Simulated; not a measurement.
# Zn2F3P, r2SCAN: a self-consistent calculation at fixed positions

Program: an electronic-structure code (development build), plane waves with its own PAW datasets. The cell is a crystal's, with a point defect. It was generated, and needn't be a real material.

## Input

Lengths are in Å, energies in eV and positions fractional. Keys for the starting density, mixing and convergence are left out.

```yaml
crystal:
  lattice:
    - [4.842908, -0.008082, -0.010032]
    - [-0.008082, 4.88, -0.012444]
    - [-0.006682, -0.008289, 3.231806]
  atoms:
    - { symbol: Zn, position: [0.97862, 0.044785, 0.974687] }
    - { symbol: Zn, position: [0.46142, 0.486487, 0.520915] }
    - { symbol: F, position: [0.280089, 0.278125, 0.011367] }
    - { symbol: F, position: [0.190905, 0.774317, 0.480281] }
    - { symbol: F, position: [0.702976, 0.713563, 0.018281] }
    - { symbol: P, position: [0.777316, 0.159573, 0.514973] }
kpoints:
  mp_grid: { grid: [4, 4, 6], shift: [0.0, 0.5, 0.5] }
magnetization:
  spin_polarized: false
scf:
  occupations: { method: fermi_dirac, width: 0.0183 }
  lower_state_search: "off"
hamiltonian:
  pseudopotentials: { kind: paw }
  xc: r2scan
total_charge: -1
basis:
  ecutwfc: 500
```

## Result

- Free energy: -9830.4860 eV per cell, -1638.4143 eV per atom (its zero depends on the PAW datasets)
- Energy extrapolated to zero smearing: -9830.4857 eV per cell
- Valence electrons: 51
- k-points at the start of the run: 48
- Spin: not polarised

Electrons near each atom are the smooth valence density's integral over a sphere (radii in Å: Zn 1.40, F 0.96, P 1.39). The spheres may overlap, only waves up to 11 Å⁻¹ are summed, and the values aren't ionic charges.

| Atom | Electrons |
|---|---|
| Zn 1 | 12.54 |
| Zn 2 | 11.63 |
| F 3 | 6.84 |
| F 4 | 6.76 |
| F 5 | 6.76 |
| P 6 | 5.51 |

Long-wave Fourier components of the smooth valence density, as its integral over the cell times exp(-iG·r), in electrons:

| h k l | d, Å | Re | Im |
|---|---|---|---|
| 0 1 0 | 4.880 | -0.09 | -0.42 |
| 1 0 0 | 4.843 | 0.06 | -3.57 |
| 1 -1 0 | 3.443 | 21.8 | 4.05 |
| 1 1 0 | 3.432 | 14.7 | 2.86 |
| 0 0 1 | 3.232 | 3.33 | 0.99 |
| 0 1 -1 | 2.701 | 10.2 | -5.76 |
| 1 0 -1 | 2.693 | 11.2 | 5.88 |
| 0 1 1 | 2.688 | 13.1 | -5.01 |
| 1 0 1 | 2.683 | 10.3 | 6.45 |
| 0 2 0 | 2.440 | -0.26 | -2.68 |
| 2 0 0 | 2.421 | 0.90 | 1.73 |
| 1 1 -1 | 2.360 | -13.5 | -7.79 |
| 1 -1 1 | 2.357 | 12.4 | 5.47 |
| 1 -1 -1 | 2.356 | 14.3 | 2.31 |

This state isn't known to be the ground state.
